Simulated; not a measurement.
# O4ClBi2Ho, PBE: a self-consistent calculation at fixed positions

Program: an electronic-structure code (development build), plane waves with its own PAW datasets. The cell is a slab in vacuum. It was generated, and needn't be a real material.

## Input

Lengths are in Å, energies in eV and positions fractional. Keys for the starting density, mixing and convergence are left out.

```yaml
crystal:
  lattice:
    - [3.662348, 0.0, 0.0]
    - [-0.043722, -3.802215, 0.0]
    - [0.0, 0.0, 16.097678]
  atoms:
    - { symbol: O, position: [0.994811, 0.521453, 0.411555] }
    - { symbol: O, position: [0.480607, 0.024718, 0.410752] }
    - { symbol: O, position: [0.005663, 0.504172, 0.043322] }
    - { symbol: O, position: [0.49382, 0.011768, 0.042879] }
    - { symbol: Cl, position: [0.999696, 0.014091, 0.226238] }
    - { symbol: Bi, position: [0.503002, 0.525277, 0.346358] }
    - { symbol: Bi, position: [0.500511, 0.516226, 0.109015] }
    - { symbol: Ho, position: [0.991102, 0.032767, 0.495756] }
kpoints:
  mp_grid: { grid: [5, 5, 1], shift: [0.5, 0.5, 0.0] }
magnetization:
  spin_polarized: false
scf:
  occupations: { method: fermi_dirac, width: 0.0615 }
  lower_state_search: "off"
hamiltonian:
  pseudopotentials: { kind: paw }
  xc: pbe
basis:
  ecutwfc: 420
```

## Result

- Free energy: -39457.3137 eV per cell, -4932.1642 eV per atom (its zero depends on the PAW datasets)
- Energy extrapolated to zero smearing: -39457.0983 eV per cell
- Valence electrons: 82
- k-points at the start of the run: 13
- Spin: not polarised

Electrons near each atom are the smooth valence density's integral over a sphere (radii in Å: O 0.95, Cl 1.28, Bi 1.40, Ho 1.40). The spheres may overlap, only waves up to 11 Å⁻¹ are summed, and the values aren't ionic charges.

| Atom | Electrons |
|---|---|
| O 1 | 5.79 |
| O 2 | 5.77 |
| O 3 | 5.53 |
| O 4 | 5.48 |
| Cl 5 | 6.21 |
| Bi 6 | 12.94 |
| Bi 7 | 12.92 |
| Ho 8 | 19.09 |

Long-wave Fourier components of the smooth valence density, as the integral over the cell of the density times exp(-iG·r), in electrons:

| h k l | d, Å | Re | Im |
|---|---|---|---|
| 0 0 1 | 16.098 | -15.0 | -38.0 |
| 0 0 2 | 8.049 | 26.3 | 3.23 |
| 0 0 3 | 5.366 | -5.56 | -28.6 |
| 0 0 4 | 4.024 | 1.70 | -6.74 |
| 0 1 0 | 3.802 | 0.79 | -1.43 |
| 0 1 1 | 3.700 | -15.1 | 11.6 |
| 0 1 -1 | 3.700 | -17.5 | -5.94 |
| 1 0 0 | 3.662 | 1.07 | 0.26 |
| 1 0 1 | 3.571 | -16.4 | 7.76 |
| 1 0 -1 | 3.571 | -16.2 | -9.54 |
| 0 1 2 | 3.438 | 11.6 | -3.09 |
| 0 1 -2 | 3.438 | 12.4 | -3.39 |
| 1 0 2 | 3.333 | 12.3 | 0.34 |
| 1 0 -2 | 3.333 | 12.2 | 0.21 |

This state isn't known to be the ground state. Spin polarisation was switched off, and a magnetic state may lie much lower.
